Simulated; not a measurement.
# Rb2Cl6Re, HSE06: a self-consistent calculation at fixed positions

Program: an electronic-structure code (development build), plane waves with its own PAW datasets. The cell is a known structure type with other elements put in, then strained and with its atoms displaced. It was generated, and needn't be a real material.

## Input

Lengths are in Å, energies in eV and positions fractional. Keys for the starting density, mixing and convergence are left out.

```yaml
crystal:
  lattice:
    - [-0.081073, 5.003524, 4.761205]
    - [5.174563, -0.003742, 4.683873]
    - [5.174701, 4.926331, -0.00388]
  atoms:
    - { symbol: Rb, position: [0.257864, 0.246792, 0.240845] }
    - { symbol: Rb, position: [0.743837, 0.726533, 0.775234] }
    - { symbol: Cl, position: [0.777881, 0.224337, 0.238373] }
    - { symbol: Cl, position: [0.216384, 0.7638, 0.218896] }
    - { symbol: Cl, position: [0.245705, 0.756473, 0.770331] }
    - { symbol: Cl, position: [0.782093, 0.228443, 0.769278] }
    - { symbol: Cl, position: [0.250554, 0.223285, 0.774023] }
    - { symbol: Cl, position: [0.765071, 0.743238, 0.231819] }
    - { symbol: Re, position: [0.019664, 0.998276, 0.982297] }
kpoints:
  mp_grid: { grid: [2, 2, 2], shift: [0, 0, 0] }
magnetization:
  spin_polarized: false
scf:
  occupations: { method: fermi_dirac, width: 0.0171 }
hamiltonian:
  pseudopotentials: { kind: paw }
  xc: hse06
basis:
  ecutwfc: 420
```

## Result

The hybrid ran on the mesh above. Its free energy and density were then corrected to a 3×3×3 mesh, by adding the change that a PBE run showed between the two meshes.

- Free energy: -23899.7322 eV per cell, -2655.5258 eV per atom (its zero depends on the PAW datasets)
- Valence electrons: 75
- k-points at the start of the run: 8
- Spin: not polarised

Electrons near each atom are the smooth valence density's integral over a sphere (radii in Å: Rb 1.40, Cl 1.28, Re 1.40). The spheres may overlap, only waves up to 11 Å⁻¹ are summed, and the values aren't ionic charges.

| Atom | Electrons |
|---|---|
| Rb 1 | 7.45 |
| Rb 2 | 7.45 |
| Cl 3 | 6.24 |
| Cl 4 | 6.42 |
| Cl 5 | 6.29 |
| Cl 6 | 6.35 |
| Cl 7 | 6.41 |
| Cl 8 | 6.28 |
| Re 9 | 13.98 |

Long-wave Fourier components of the smooth valence density, as its integral over the cell times exp(-iG·r), in electrons:

| h k l | d, Å | Re | Im |
|---|---|---|---|
| 1 0 0 | 5.814 | 15.8 | -1.49 |
| 0 0 1 | 5.695 | 18.3 | 1.19 |
| 1 1 1 | 5.693 | 16.1 | 0.19 |
| 0 1 0 | 5.690 | 14.6 | 0.29 |
| 0 1 1 | 5.214 | 9.66 | 2.30 |
| 1 0 1 | 4.966 | 10.5 | -1.71 |
| 1 1 0 | 4.724 | 9.64 | -2.72 |
| 1 -1 0 | 3.624 | 11.4 | -2.22 |
| 1 1 2 | 3.568 | 11.6 | 0.76 |
| 1 0 -1 | 3.529 | 10.7 | -1.39 |
| 1 2 1 | 3.473 | 10.6 | 0.55 |
| 2 1 1 | 3.448 | 11.4 | -2.37 |
| 0 1 -1 | 3.397 | 10.7 | 0.15 |
| 1 -1 -1 | 3.133 | 8.76 | -2.01 |

This state isn't known to be the ground state.
